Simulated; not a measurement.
# LuBi2O4BrF, PBE: a self-consistent calculation at fixed positions

Program: an electronic-structure code (development build), plane waves with its own PAW datasets. The cell is a crystal's, with a point defect. It was generated, and needn't be a real material.

## Input

Lengths are in Å, energies in eV and positions fractional. Keys for the starting density, mixing and convergence are left out.

```yaml
crystal:
  lattice:
    - [3.864355, 0.049568, 0.030594]
    - [0.049568, 4.033024, -0.032893]
    - [0.072647, -0.078104, 9.375206]
  atoms:
    - { symbol: Lu, position: [0.028888, 0.981352, 0.019604] }
    - { symbol: Bi, position: [0.425343, 0.501389, 0.733635] }
    - { symbol: Bi, position: [0.456374, 0.489577, 0.242683] }
    - { symbol: O, position: [0.485383, 0.007817, 0.849605] }
    - { symbol: O, position: [0.042287, 0.419621, 0.851019] }
    - { symbol: O, position: [0.434978, 0.050076, 0.143306] }
    - { symbol: O, position: [0.94005, 0.492649, 0.149137] }
    - { symbol: Br, position: [0.937695, 0.003109, 0.497505] }
    - { symbol: F, position: [0.434737, 0.04985, 0.592074] }
kpoints:
  mp_grid: { grid: [5, 5, 2], shift: [0.5, 0.0, 0.5] }
magnetization:
  spin_polarized: false
scf:
  occupations: { method: fermi_dirac }
  lower_state_search: "off"
hamiltonian:
  pseudopotentials: { kind: paw }
  xc: pbe
basis:
  ecutwfc: 420
```

## Result

- Free energy: -45385.7353 eV per cell, -5042.8595 eV per atom (its zero depends on the PAW datasets)
- Energy extrapolated to zero smearing: -45385.6840 eV per cell
- Valence electrons: 93
- k-points at the start of the run: 25
- Spin: not polarised

Electrons near each atom are the smooth valence density's integral over a sphere (radii in Å: Lu 1.40, Bi 1.40, O 0.95, Br 1.40, F 0.96). The spheres may overlap, only waves up to 11 Å⁻¹ are summed, and the values aren't ionic charges.

| Atom | Electrons |
|---|---|
| Lu 1 | 23.03 |
| Bi 2 | 13.06 |
| Bi 3 | 13.00 |
| O 4 | 5.64 |
| O 5 | 5.77 |
| O 6 | 5.84 |
| O 7 | 5.77 |
| Br 8 | 6.07 |
| F 9 | 6.73 |

Long-wave Fourier components of the smooth valence density, as its integral over the cell times exp(-iG·r), in electrons:

| h k l | d, Å | Re | Im |
|---|---|---|---|
| 0 0 1 | 9.373 | 24.7 | 0.94 |
| 0 0 2 | 4.687 | -0.37 | -13.9 |
| 0 1 0 | 4.032 | 10.1 | -4.78 |
| 1 0 0 | 3.863 | -0.79 | -13.3 |
| 0 1 -1 | 3.726 | 9.96 | -0.49 |
| 0 1 1 | 3.681 | 12.6 | 2.56 |
| 1 0 1 | 3.592 | 23.6 | -8.71 |
| 1 0 -1 | 3.552 | 16.0 | 1.26 |
| 0 0 3 | 3.124 | -1.60 | -1.25 |
| 0 1 -2 | 3.082 | 38.2 | 8.58 |
| 0 1 2 | 3.031 | 37.0 | -3.15 |
| 1 0 2 | 3.005 | 29.0 | 5.79 |
| 1 0 -2 | 2.958 | 33.1 | 0.52 |
| 1 1 0 | 2.825 | 10.3 | 1.50 |

This state isn't known to be the ground state.
